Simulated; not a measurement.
# O6Ti2Fe2, PBE +U: a self-consistent calculation at fixed positions

Program: an electronic-structure code (development build), plane waves with its own PAW datasets. The cell matches entry 1539090 of the Crystallography Open Database, at 0.979 times its volume per atom.

## Input

Lengths are in Å, energies in eV and positions fractional. Keys for the starting density, mixing and convergence are left out.

```yaml
crystal:
  lattice:
    - [5.49905852, 0.0, 0.0]
    - [3.1792363, 4.48687627, 0.0]
    - [3.1792363, 1.64373989, 4.1749452]
  atoms:
    - { symbol: O, position: [0.555, 0.96, 0.235] }
    - { symbol: O, position: [0.235, 0.555, 0.96] }
    - { symbol: O, position: [0.96, 0.235, 0.555] }
    - { symbol: O, position: [0.445, 0.04, 0.765] }
    - { symbol: O, position: [0.765, 0.445, 0.04] }
    - { symbol: O, position: [0.04, 0.765, 0.445] }
    - { symbol: Ti, position: [0.142, 0.142, 0.142] }
    - { symbol: Ti, position: [0.858, 0.858, 0.858] }
    - { symbol: Fe, position: [0.358, 0.358, 0.358] }
    - { symbol: Fe, position: [0.642, 0.642, 0.642] }
kpoints:
  mp_grid: { grid: [4, 4, 4], shift: [0.0, 0.0, 0.0] }
magnetization:
  spin_polarized: true
scf:
  occupations: { method: fermi_dirac, width: 0.0424 }
hamiltonian:
  pseudopotentials: { kind: paw }
  xc: pbe
  hubbard:
    projectors: all-electron-ortho-atomic
    sites:
      - { species: Fe, l: d, u_eff: 2.94 }
      - { species: Ti, l: d, u_eff: 2.29 }
basis:
  ecutwfc: 420
```

## Result

- Free energy: -17365.8353 eV per cell, -1736.5835 eV per atom (its zero depends on the PAW datasets)
- Energy extrapolated to zero smearing: -17365.8353 eV per cell
- Valence electrons: 92
- k-points at the start of the run: 36 (the crystal's symmetry wasn't imposed)
- Spin: collinear
- Total spin moment of the cell: about 8.0 μB

Electrons near each atom are the smooth valence density's integral over a sphere (radii in Å: O 0.95, Ti 1.40, Fe 1.40). The spheres may overlap, only waves up to 11 Å⁻¹ are summed, and the values aren't ionic charges. The spin moments are the program's own, from other spheres that don't overlap.

| Atom | Electrons | Spin moment, μB |
|---|---|---|
| O 1 | 5.76 | 0.04 |
| O 2 | 5.77 | 0.04 |
| O 3 | 5.77 | 0.05 |
| O 4 | 5.77 | 0.05 |
| O 5 | 5.76 | 0.04 |
| O 6 | 5.77 | 0.04 |
| Ti 7 | 11.71 | 0.11 |
| Ti 8 | 11.71 | 0.11 |
| Fe 9 | 15.73 | 3.31 |
| Fe 10 | 15.73 | 3.31 |

Long-wave Fourier components of the smooth valence density, as its integral over the cell times exp(-iG·r), in electrons:

| h k l | d, Å | Re | Im |
|---|---|---|---|
| 1 1 1 | 4.662 | 7.62 | 0.00 |
| 1 0 0 | 4.175 | -4.07 | -0.03 |
| 0 1 0 | 4.175 | -4.09 | 0.03 |
| 0 0 1 | 4.175 | -4.06 | -0.01 |
| 1 0 1 | 3.709 | -12.9 | 0.07 |
| 1 1 0 | 3.709 | -12.9 | -0.04 |
| 0 1 1 | 3.709 | -12.9 | -0.03 |
| 2 1 1 | 2.731 | -28.2 | -0.05 |
| 1 2 1 | 2.731 | -28.2 | 0.07 |
| 1 1 2 | 2.731 | -28.1 | -0.02 |
| 1 -1 0 | 2.526 | 21.5 | 0.01 |
| 1 0 -1 | 2.526 | 21.4 | 0.00 |
| 0 1 -1 | 2.526 | 21.5 | -0.01 |
| 2 2 1 | 2.357 | 1.06 | -0.07 |

This state isn't known to be the ground state.
